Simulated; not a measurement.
# Si2Pt2La, a composed functional: a self-consistent calculation at fixed positions

Program: an electronic-structure code (development build), plane waves with its own PAW datasets. The cell is strained, with displaced atoms. It was generated, and needn't be a real material.

## Input

Lengths are in Å, energies in eV and positions fractional. Keys for the starting density, mixing and convergence are left out.

```yaml
crystal:
  lattice:
    - [-0.016618, 4.343357, 0.007674]
    - [4.317228, -0.016618, 0.009096]
    - [2.139879, 2.154574, -4.899747]
  atoms:
    - { symbol: Si, position: [0.346135, 0.381072, 0.227692] }
    - { symbol: Si, position: [0.620512, 0.663142, 0.772385] }
    - { symbol: Pt, position: [0.722299, 0.151676, 0.552826] }
    - { symbol: Pt, position: [0.23653, 0.743411, 0.503612] }
    - { symbol: La, position: [0.01321, 0.018406, 0.987811] }
kpoints:
  mp_grid: { grid: [5, 5, 4], shift: [0.0, 0.0, 0.0] }
magnetization:
  spin_polarized: false
scf:
  occupations: { method: fermi_dirac }
  lower_state_search: "off"
hamiltonian:
  pseudopotentials: { kind: paw }
  xc: { exchange: r2scan, correlation: pbe }
basis:
  ecutwfc: 500
```

## Result

- Free energy: -32615.1073 eV per cell, -6523.0215 eV per atom (its zero depends on the PAW datasets)
- Energy extrapolated to zero smearing: -32615.0655 eV per cell
- Valence electrons: 55
- k-points at the start of the run: 51
- Spin: not polarised

Electrons near each atom are the smooth valence density's integral over a sphere (radii in Å: Si 1.40, Pt 1.40, La 1.40). The spheres may overlap, only waves up to 11 Å⁻¹ are summed, and the values aren't ionic charges.

| Atom | Electrons |
|---|---|
| Si 1 | 3.61 |
| Si 2 | 4.67 |
| Pt 3 | 17.42 |
| Pt 4 | 17.13 |
| La 5 | 8.24 |

Long-wave Fourier components of the smooth valence density, as its integral over the cell times exp(-iG·r), in electrons:

| h k l | d, Å | Re | Im |
|---|---|---|---|
| 0 0 1 | 4.908 | -20.8 | 5.74 |
| 1 0 0 | 3.977 | 2.12 | -0.95 |
| 1 0 1 | 3.967 | -0.37 | -0.24 |
| 0 1 0 | 3.958 | 10.6 | 2.15 |
| 0 1 1 | 3.946 | -0.98 | -0.31 |
| 1 -1 0 | 3.074 | -14.9 | 5.12 |
| 1 1 1 | 3.050 | -14.8 | -6.74 |
| 1 0 -1 | 2.618 | 7.43 | 0.73 |
| 0 1 -1 | 2.613 | -3.35 | -4.75 |
| 1 0 2 | 2.609 | 8.31 | -0.84 |
| 1 -1 1 | 2.606 | 19.2 | -6.10 |
| 1 -1 -1 | 2.604 | 21.9 | -0.54 |
| 0 1 2 | 2.602 | 2.95 | 0.04 |
| 1 1 0 | 2.597 | 18.5 | 7.36 |

This state isn't known to be the ground state.
